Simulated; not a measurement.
# ZnBi2O6, a composed functional: a self-consistent calculation at fixed positions

Program: an electronic-structure code (development build), plane waves with its own PAW datasets. The cell is a known structure type with other elements put in, at an estimated volume. It was generated, and needn't be a real material.

## Input

Lengths are in Å, energies in eV and positions fractional. Keys for the starting density, mixing and convergence are left out.

```yaml
crystal:
  lattice:
    - [2.666187, 4.617972, 0.0]
    - [-2.666187, 4.617972, 0.0]
    - [0.0, 0.0, 5.139314]
  atoms:
    - { symbol: Zn, position: [0.0, 0.0, 0.0] }
    - { symbol: Bi, position: [0.33333, 0.33334, 0.5] }
    - { symbol: Bi, position: [0.66667, 0.66666, 0.5] }
    - { symbol: O, position: [0.6278, 0.3722, 0.2764] }
    - { symbol: O, position: [0.0, 0.6278, 0.2764] }
    - { symbol: O, position: [0.3722, 0.0, 0.2764] }
    - { symbol: O, position: [0.0, 0.3722, 0.7236] }
    - { symbol: O, position: [0.3722, 0.6278, 0.7236] }
    - { symbol: O, position: [0.6278, 0.0, 0.7236] }
kpoints:
  mp_grid: { grid: [3, 3, 2], shift: [0, 0, 0] }
magnetization:
  spin_polarized: false
scf:
  occupations: { method: methfessel_paxton, width: 0.1379 }
hamiltonian:
  pseudopotentials: { kind: paw }
  xc: { exchange: pbesol, correlation: pbesol, exx: { coeff: 0.358 } }
basis:
  ecutwfc: 420
```

## Result

The hybrid ran on the mesh above. Its free energy and density were then corrected to a 4×4×4 mesh, by adding the change that a PBEsol run showed between the two meshes.

- Free energy: -31276.1910 eV per cell, -3475.1323 eV per atom (its zero depends on the PAW datasets)
- Valence electrons: 78
- k-points at the start of the run: 6
- Spin: not polarised

Electrons near each atom are the smooth valence density's integral over a sphere (radii in Å: Zn 1.40, Bi 1.40, O 0.95). The spheres may overlap, only waves up to 11 Å⁻¹ are summed, and the values aren't ionic charges.

| Atom | Electrons |
|---|---|
| Zn 1 | 10.45 |
| Bi 2 | 13.46 |
| Bi 3 | 13.46 |
| O 4 | 5.74 |
| O 5 | 5.74 |
| O 6 | 5.74 |
| O 7 | 5.74 |
| O 8 | 5.74 |
| O 9 | 5.74 |

Long-wave Fourier components of the smooth valence density, as the integral over the cell of the density times exp(-iG·r), in electrons:

| h k l | d, Å | Re | Im |
|---|---|---|---|
| 0 0 1 | 5.139 | -18.1 | 0.00 |
| 0 1 0 | 4.618 | -5.14 | 0.00 |
| 1 0 0 | 4.618 | -5.14 | 0.00 |
| 1 1 0 | 4.618 | -5.14 | 0.00 |
| 0 1 1 | 3.435 | 18.2 | 0.00 |
| 0 1 -1 | 3.435 | 18.2 | 0.00 |
| 1 0 1 | 3.435 | 18.2 | 0.00 |
| 1 0 -1 | 3.435 | 18.2 | 0.00 |
| 1 1 1 | 3.435 | 18.2 | 0.00 |
| 1 1 -1 | 3.435 | 18.2 | 0.00 |
| 1 2 0 | 2.666 | 9.65 | 0.00 |
| 1 -1 0 | 2.666 | 9.65 | 0.00 |
| 2 1 0 | 2.666 | 9.65 | 0.00 |
| 0 0 2 | 2.570 | -1.79 | 0.00 |

This state isn't known to be the ground state.
